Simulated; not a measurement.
# Tl4Ho2, r2SCAN +U: a self-consistent calculation at fixed positions

Program: an electronic-structure code (development build), plane waves with its own PAW datasets. The cell is a known structure type with other elements put in, at an estimated volume. It was generated, and needn't be a real material.

## Input

Lengths are in Å, energies in eV and positions fractional. Keys for the starting density, mixing and convergence are left out.

```yaml
crystal:
  lattice:
    - [4.389544, 0.0, 0.0]
    - [0.0, 4.389544, 0.0]
    - [0.0, 0.0, 9.085926]
  atoms:
    - { symbol: Tl, position: [0.0, 0.0, 0.0] }
    - { symbol: Tl, position: [0.5, 0.5, 0.0] }
    - { symbol: Tl, position: [0.5, 0.0, 0.63] }
    - { symbol: Tl, position: [0.0, 0.5, 0.37] }
    - { symbol: Ho, position: [0.5, 0.0, 0.28] }
    - { symbol: Ho, position: [0.0, 0.5, 0.72] }
kpoints:
  mp_grid: { grid: [4, 4, 2], shift: [0.5, 0.5, 0.0] }
magnetization:
  spin_polarized: false
scf:
  occupations: { method: fermi_dirac, width: 0.021 }
hamiltonian:
  pseudopotentials: { kind: paw }
  xc: r2scan
  hubbard:
    projectors: all-electron-ortho-atomic
    sites: [{ species: Ho, l: f, u: 6.6, j: 0.76 }]
basis:
  ecutwfc: 500
```

## Result

- Free energy: -68487.1101 eV per cell, -11414.5183 eV per atom (its zero depends on the PAW datasets)
- Energy extrapolated to zero smearing: -68487.0929 eV per cell
- Valence electrons: 94
- k-points at the start of the run: 16 (the crystal's symmetry wasn't imposed)
- Spin: not polarised

Electrons near each atom are the smooth valence density's integral over a sphere (radii in Å: Tl 1.40, Ho 1.40). The spheres may overlap, only waves up to 11 Å⁻¹ are summed, and the values aren't ionic charges.

| Atom | Electrons |
|---|---|
| Tl 1 | 11.36 |
| Tl 2 | 11.36 |
| Tl 3 | 11.35 |
| Tl 4 | 11.36 |
| Ho 5 | 18.77 |
| Ho 6 | 18.77 |

Eigenvalues of the Hubbard occupation matrices (for one spin):

- Ho 5 4f: 0.00 0.22 1.00 1.00 1.00 1.00 1.00
- Ho 6 4f: 0.00 0.22 1.00 1.00 1.00 1.00 1.00

Long-wave Fourier components of the smooth valence density, as its integral over the cell times exp(-iG·r), in electrons:

| h k l | d, Å | Re | Im |
|---|---|---|---|
| 0 0 1 | 9.086 | 0.21 | 0.00 |
| 0 0 2 | 4.543 | -13.0 | 0.00 |
| 0 1 1 | 3.953 | 0.01 | -18.0 |
| 0 1 -1 | 3.953 | 0.01 | 18.0 |
| 1 0 1 | 3.953 | 0.00 | 18.0 |
| 1 0 -1 | 3.953 | 0.00 | -18.0 |
| 0 1 2 | 3.157 | 0.00 | -4.30 |
| 0 1 -2 | 3.157 | 0.01 | 4.30 |
| 1 0 2 | 3.157 | 0.00 | 4.29 |
| 1 0 -2 | 3.157 | 0.01 | -4.28 |
| 1 1 0 | 3.104 | -27.3 | 0.00 |
| 1 -1 0 | 3.104 | -27.3 | 0.00 |
| 0 0 3 | 3.029 | 39.1 | 0.01 |
| 1 1 1 | 2.937 | 27.6 | 0.00 |

This state isn't known to be the ground state.
